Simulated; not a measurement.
# Ni3Se2Pb2, r2SCAN +U with spin-orbit coupling: a self-consistent calculation at fixed positions

Program: an electronic-structure code (development build), plane waves with its own PAW datasets. The cell matches entry 8104159 of the Crystallography Open Database, at 1.050 times its volume per atom.

## Input

Lengths are in Å, energies in eV and positions fractional. Keys for the starting density, mixing and convergence are left out.

```yaml
crystal:
  lattice:
    - [2.854011, 4.943287, 0.0]
    - [-2.854011, 4.943287, 0.0]
    - [0.0, -3.295525, 4.839425]
  atoms:
    - { symbol: Ni, position: [0.0, 0.0, 0.5], spin: 2, spin_axis: [0.91712, 0.26995, 0.2933] }
    - { symbol: Ni, position: [0.5, 0.0, 0.5], spin: 2, spin_axis: [0.91712, 0.26995, 0.2933] }
    - { symbol: Ni, position: [0.0, 0.5, 0.5], spin: 2, spin_axis: [0.91712, 0.26995, 0.2933] }
    - { symbol: Se, position: [0.2809, 0.2809, 0.8427] }
    - { symbol: Se, position: [0.7191, 0.7191, 0.1573] }
    - { symbol: Pb, position: [0.5, 0.5, 0.5] }
    - { symbol: Pb, position: [0.0, 0.0, 0.0] }
kpoints:
  mp_grid: { grid: [4, 4, 4], shift: [0.0, 0.0, 0.5] }
magnetization:
  noncollinear: true
  spin_orbit: true
scf:
  occupations: { method: fermi_dirac }
hamiltonian:
  pseudopotentials: { kind: paw_fr }
  xc: r2scan
  hubbard:
    projectors: all-electron-ortho-atomic
    sites: [{ species: Ni, l: d, u: 3.6, j: 0.82 }]
basis:
  ecutwfc: 500
```

## Result

- Free energy: -52254.1814 eV per cell, -7464.8831 eV per atom (its zero depends on the PAW datasets)
- Energy extrapolated to zero smearing: -52254.1496 eV per cell
- Valence electrons: 114
- k-points at the start of the run: 32
- Spin: spinor wavefunctions
- Total spin moment of the cell: about (1.3, 0.4, 0.4) μB

Electrons near each atom are the smooth valence density's integral over a sphere (radii in Å: Ni 1.38, Se 1.40, Pb 1.40). The spheres may overlap, only waves up to 11 Å⁻¹ are summed, and the values aren't ionic charges. The spin moments are the program's own, under a smooth weight round each atom that overlaps its neighbours', so an atom can show some of a neighbour's spin and they needn't add up to the total.

| Atom | Electrons | Spin moment (x, y, z), μB |
|---|---|---|
| Ni 1 | 17.65 | 0.54, 0.16, 0.17 |
| Ni 2 | 17.65 | 0.54, 0.16, 0.17 |
| Ni 3 | 17.65 | 0.54, 0.16, 0.17 |
| Se 4 | 15.22 | -0.04, -0.01, -0.01 |
| Se 5 | 15.22 | -0.04, -0.01, -0.01 |
| Pb 6 | 12.04 | -0.06, -0.02, -0.02 |
| Pb 7 | 11.93 | 0.00, 0.00, 0.00 |

Eigenvalues of the Hubbard occupation matrices (spin and orbital together):

- Ni 1 3d: 0.35 0.90 0.90 0.94 0.95 0.96 0.96 0.98 0.98 0.98
- Ni 2 3d: 0.35 0.90 0.90 0.94 0.94 0.96 0.96 0.98 0.98 0.98
- Ni 3 3d: 0.35 0.90 0.90 0.94 0.94 0.96 0.96 0.98 0.98 0.98

Long-wave Fourier components of the smooth valence density, as its integral over the cell times exp(-iG·r), in electrons:

| h k l | d, Å | Re | Im |
|---|---|---|---|
| 0 0 1 | 4.839 | -33.2 | 0.00 |
| 1 0 0 | 4.679 | 10.7 | 0.00 |
| 0 1 0 | 4.679 | 10.7 | 0.00 |
| 1 1 -1 | 4.679 | 10.7 | 0.00 |
| 1 0 -1 | 4.086 | -19.7 | 0.00 |
| 0 1 -1 | 4.086 | -19.7 | 0.00 |
| 1 1 0 | 4.086 | -19.7 | 0.00 |
| 0 1 1 | 2.926 | 16.3 | 0.00 |
| 1 0 1 | 2.926 | 16.3 | 0.00 |
| 1 1 -2 | 2.926 | 16.3 | 0.00 |
| 1 -1 0 | 2.854 | 21.9 | 0.00 |
| 2 1 -1 | 2.854 | 21.9 | 0.00 |
| 1 2 -1 | 2.854 | 21.9 | 0.00 |
| 0 1 -2 | 2.504 | -3.61 | 0.00 |

This state isn't known to be the ground state.
